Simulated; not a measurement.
# Cs2Ga14, r2SCAN: a self-consistent calculation at fixed positions

Program: an electronic-structure code (development build), plane waves with its own PAW datasets. The cell is a known structure type with other elements put in, then strained and with its atoms displaced. It was generated, and needn't be a real material.

## Input

Lengths are in Å, energies in eV and positions fractional. Keys for the starting density, mixing and convergence are left out.

```yaml
crystal:
  lattice:
    - [6.767162, -0.030292, 0.012631]
    - [-3.409815, 5.899577, 0.022308]
    - [-3.374107, 2.02429, 9.789123]
  atoms:
    - { symbol: Cs, position: [0.1712, 0.795997, 0.586746] }
    - { symbol: Cs, position: [0.813103, 0.19274, 0.423191] }
    - { symbol: Ga, position: [0.179473, 0.802127, 0.956939] }
    - { symbol: Ga, position: [0.175165, 0.389386, 0.934245] }
    - { symbol: Ga, position: [0.564509, 0.763599, 0.988642] }
    - { symbol: Ga, position: [0.866438, 0.221555, 0.042496] }
    - { symbol: Ga, position: [0.424542, 0.146934, 0.071025] }
    - { symbol: Ga, position: [0.809819, 0.570379, 0.051131] }
    - { symbol: Ga, position: [0.429501, 0.539482, 0.401964] }
    - { symbol: Ga, position: [0.528937, 0.434911, 0.655432] }
    - { symbol: Ga, position: [0.231552, 0.765159, 0.211933] }
    - { symbol: Ga, position: [0.236612, 0.240353, 0.223219] }
    - { symbol: Ga, position: [0.713884, 0.722048, 0.222241] }
    - { symbol: Ga, position: [0.794935, 0.223255, 0.767075] }
    - { symbol: Ga, position: [0.184722, 0.231548, 0.775143] }
    - { symbol: Ga, position: [0.767015, 0.753085, 0.766706] }
kpoints:
  mp_grid: { grid: [3, 3, 2], shift: [0.0, 0.5, 0.5] }
magnetization:
  spin_polarized: false
scf:
  occupations: { method: gaussian, width: 0.1412 }
  lower_state_search: "off"
hamiltonian:
  pseudopotentials: { kind: paw }
  xc: r2scan
basis:
  ecutwfc: 500
```

## Result

- Free energy: -64435.2980 eV per cell, -4027.2061 eV per atom (its zero depends on the PAW datasets)
- Energy extrapolated to zero smearing: -64435.2735 eV per cell
- Valence electrons: 200
- k-points at the start of the run: 9
- Spin: not polarised

Electrons near each atom are the smooth valence density's integral over a sphere (radii in Å: Cs 1.40, Ga 1.40). The spheres may overlap, only waves up to 11 Å⁻¹ are summed, and the values aren't ionic charges.

| Atom | Electrons |
|---|---|
| Cs 1 | 6.68 |
| Cs 2 | 6.69 |
| Ga 3 | 12.08 |
| Ga 4 | 12.34 |
| Ga 5 | 12.15 |
| Ga 6 | 12.09 |
| Ga 7 | 12.05 |
| Ga 8 | 12.17 |
| Ga 9 | 11.95 |
| Ga 10 | 12.12 |
| Ga 11 | 12.04 |
| Ga 12 | 11.85 |
| Ga 13 | 11.92 |
| Ga 14 | 11.99 |
| Ga 15 | 12.10 |
| Ga 16 | 11.89 |

Long-wave Fourier components of the smooth valence density, as its integral over the cell times exp(-iG·r), in electrons:

| h k l | d, Å | Re | Im |
|---|---|---|---|
| 0 0 1 | 9.786 | 51.8 | 0.60 |
| 1 -1 -1 | 5.776 | -7.39 | -5.22 |
| 0 1 0 | 5.758 | -20.1 | -2.21 |
| 1 0 0 | 5.740 | -6.34 | -4.41 |
| 0 1 1 | 5.480 | 22.4 | 0.46 |
| 1 -1 0 | 5.463 | 22.9 | 6.93 |
| 1 0 -1 | 5.414 | 24.9 | -10.5 |
| 0 0 2 | 4.893 | -4.43 | -10.1 |
| 1 -1 -2 | 4.597 | 2.44 | -0.98 |
| 1 0 1 | 4.590 | 0.07 | 8.74 |
| 0 1 -1 | 4.569 | -8.45 | 3.21 |
| 0 1 2 | 4.177 | -5.99 | 2.45 |
| 1 -1 1 | 4.155 | -16.3 | 3.39 |
| 1 0 -2 | 4.125 | -14.0 | -9.92 |

This state isn't known to be the ground state.
